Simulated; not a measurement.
# AuSmBi2O4, r2SCAN: a self-consistent calculation at fixed positions

Program: an electronic-structure code (development build), plane waves with its own PAW datasets. The cell is a known structure type with other elements put in, at an estimated volume. It was generated, and needn't be a real material.

## Input

Lengths are in Å, energies in eV and positions fractional. Keys for the starting density, mixing and convergence are left out.

```yaml
crystal:
  lattice:
    - [3.773558, 0.0, 0.0]
    - [0.0, 3.773558, 0.0]
    - [0.0, 0.0, 8.876801]
  atoms:
    - { symbol: Au, position: [0.0, 0.0, 0.5] }
    - { symbol: Sm, position: [0.0, 0.0, 0.0] }
    - { symbol: Bi, position: [0.5, 0.5, 0.7256] }
    - { symbol: Bi, position: [0.5, 0.5, 0.2744] }
    - { symbol: O, position: [0.5, 0.0, 0.841] }
    - { symbol: O, position: [0.0, 0.5, 0.841] }
    - { symbol: O, position: [0.5, 0.0, 0.159] }
    - { symbol: O, position: [0.0, 0.5, 0.159] }
kpoints:
  mp_grid: { grid: [5, 5, 2], shift: [0.5, 0.5, 0.0] }
magnetization:
  spin_polarized: false
scf:
  occupations: { method: fermi_dirac, width: 0.123 }
  lower_state_search: standard
hamiltonian:
  pseudopotentials: { kind: paw }
  xc: r2scan
basis:
  ecutwfc: 500
```

## Result

- Free energy: -48516.0733 eV per cell, -6064.5092 eV per atom (its zero depends on the PAW datasets)
- Energy extrapolated to zero smearing: -48515.9096 eV per cell
- Valence electrons: 89
- k-points at the start of the run: 26 (the crystal's symmetry wasn't imposed)
- Spin: not polarised

Electrons near each atom are the smooth valence density's integral over a sphere (radii in Å: Au 1.40, Sm 1.40, Bi 1.40, O 0.95). The spheres may overlap, only waves up to 11 Å⁻¹ are summed, and the values aren't ionic charges.

| Atom | Electrons |
|---|---|
| Au 1 | 17.83 |
| Sm 2 | 13.84 |
| Bi 3 | 12.91 |
| Bi 4 | 12.91 |
| O 5 | 5.81 |
| O 6 | 5.81 |
| O 7 | 5.81 |
| O 8 | 5.81 |

Long-wave Fourier components of the smooth valence density, as its integral over the cell times exp(-iG·r), in electrons:

| h k l | d, Å | Re | Im |
|---|---|---|---|
| 0 0 1 | 8.877 | 5.12 | 0.00 |
| 0 0 2 | 4.438 | -2.45 | 0.00 |
| 0 1 0 | 3.774 | 5.33 | 0.00 |
| 1 0 0 | 3.774 | 5.33 | 0.00 |
| 0 1 1 | 3.473 | -0.43 | 0.00 |
| 0 1 -1 | 3.473 | -0.43 | 0.00 |
| 1 0 1 | 3.473 | -0.43 | 0.00 |
| 1 0 -1 | 3.473 | -0.43 | 0.00 |
| 0 0 3 | 2.959 | -14.0 | 0.00 |
| 0 1 2 | 2.875 | 33.9 | 0.00 |
| 0 1 -2 | 2.875 | 33.9 | 0.00 |
| 1 0 2 | 2.875 | 33.9 | 0.00 |
| 1 0 -2 | 2.875 | 33.9 | 0.00 |
| 1 1 0 | 2.668 | 15.1 | 0.00 |

This state isn't known to be the ground state.
